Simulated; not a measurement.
# Pt2ErSi2, PBE +U with spin-orbit coupling: a self-consistent calculation at fixed positions

Program: an electronic-structure code (development build), plane waves with its own PAW datasets. The cell is a known structure type with other elements put in, at an estimated volume. It was generated, and needn't be a real material.

## Input

Lengths are in Å, energies in eV and positions fractional. Keys for the starting density, mixing and convergence are left out.

```yaml
crystal:
  lattice:
    - [0.0, 4.130266, 0.0]
    - [4.130266, 0.0, 0.0]
    - [2.065133, 2.065133, -4.948728]
  atoms:
    - { symbol: Pt, position: [0.75, 0.25, 0.5] }
    - { symbol: Pt, position: [0.25, 0.75, 0.5] }
    - { symbol: Er, position: [0.0, 0.0, 0.0] }
    - { symbol: Si, position: [0.39, 0.39, 0.22] }
    - { symbol: Si, position: [0.61, 0.61, 0.78] }
kpoints:
  mp_grid: { grid: [5, 5, 4], shift: [0.5, 0.5, 0.5] }
magnetization:
  noncollinear: true
  spin_orbit: true
scf:
  occupations: { method: fermi_dirac }
hamiltonian:
  pseudopotentials: { kind: paw_fr }
  xc: pbe
  hubbard:
    projectors: all-electron-ortho-atomic
    sites: [{ species: Pt, l: d, u_eff: 6.87 }]
basis:
  ecutwfc: 420
```

## Result

- Free energy: -38486.6142 eV per cell, -7697.3228 eV per atom (its zero depends on the PAW datasets)
- Energy extrapolated to zero smearing: -38486.3710 eV per cell
- Valence electrons: 66
- k-points at the start of the run: 30
- Spin: spinor wavefunctions, with every site's spin moment under 0.01 μB

Electrons near each atom are the smooth valence density's integral over a sphere (radii in Å: Pt 1.40, Er 1.40, Si 1.40). The spheres may overlap, only waves up to 11 Å⁻¹ are summed, and the values aren't ionic charges.

| Atom | Electrons |
|---|---|
| Pt 1 | 17.33 |
| Pt 2 | 17.33 |
| Er 3 | 19.93 |
| Si 4 | 3.83 |
| Si 5 | 3.83 |

Eigenvalues of the Hubbard occupation matrices (spin and orbital together):

- Pt 1 5d: 0.90 0.90 0.91 0.91 0.91 0.91 0.95 0.95 0.95 0.95
- Pt 2 5d: 0.90 0.90 0.91 0.91 0.91 0.91 0.95 0.95 0.95 0.95

Long-wave Fourier components of the smooth valence density, as its integral over the cell times exp(-iG·r), in electrons:

| h k l | d, Å | Re | Im |
|---|---|---|---|
| 0 0 1 | 4.949 | -10.4 | 0.00 |
| 0 1 0 | 3.812 | 13.8 | 0.00 |
| 0 1 1 | 3.812 | 13.8 | 0.00 |
| 1 0 0 | 3.812 | 13.8 | 0.00 |
| 1 0 1 | 3.812 | 13.8 | 0.00 |
| 1 1 1 | 2.921 | -5.19 | 0.00 |
| 1 -1 0 | 2.921 | -5.19 | 0.00 |
| 0 1 2 | 2.578 | 13.5 | 0.00 |
| 0 1 -1 | 2.578 | 13.5 | 0.00 |
| 1 0 2 | 2.578 | 13.5 | 0.00 |
| 1 0 -1 | 2.578 | 13.5 | 0.00 |
| 1 1 0 | 2.515 | 31.1 | 0.00 |
| 1 1 2 | 2.515 | 31.1 | 0.00 |
| 1 -1 1 | 2.515 | 31.1 | 0.00 |

A later search on this cell and these settings reached a lower state, so the state above isn't the ground state. An open f shell has many self-consistent states, and a run often ends in a higher one.
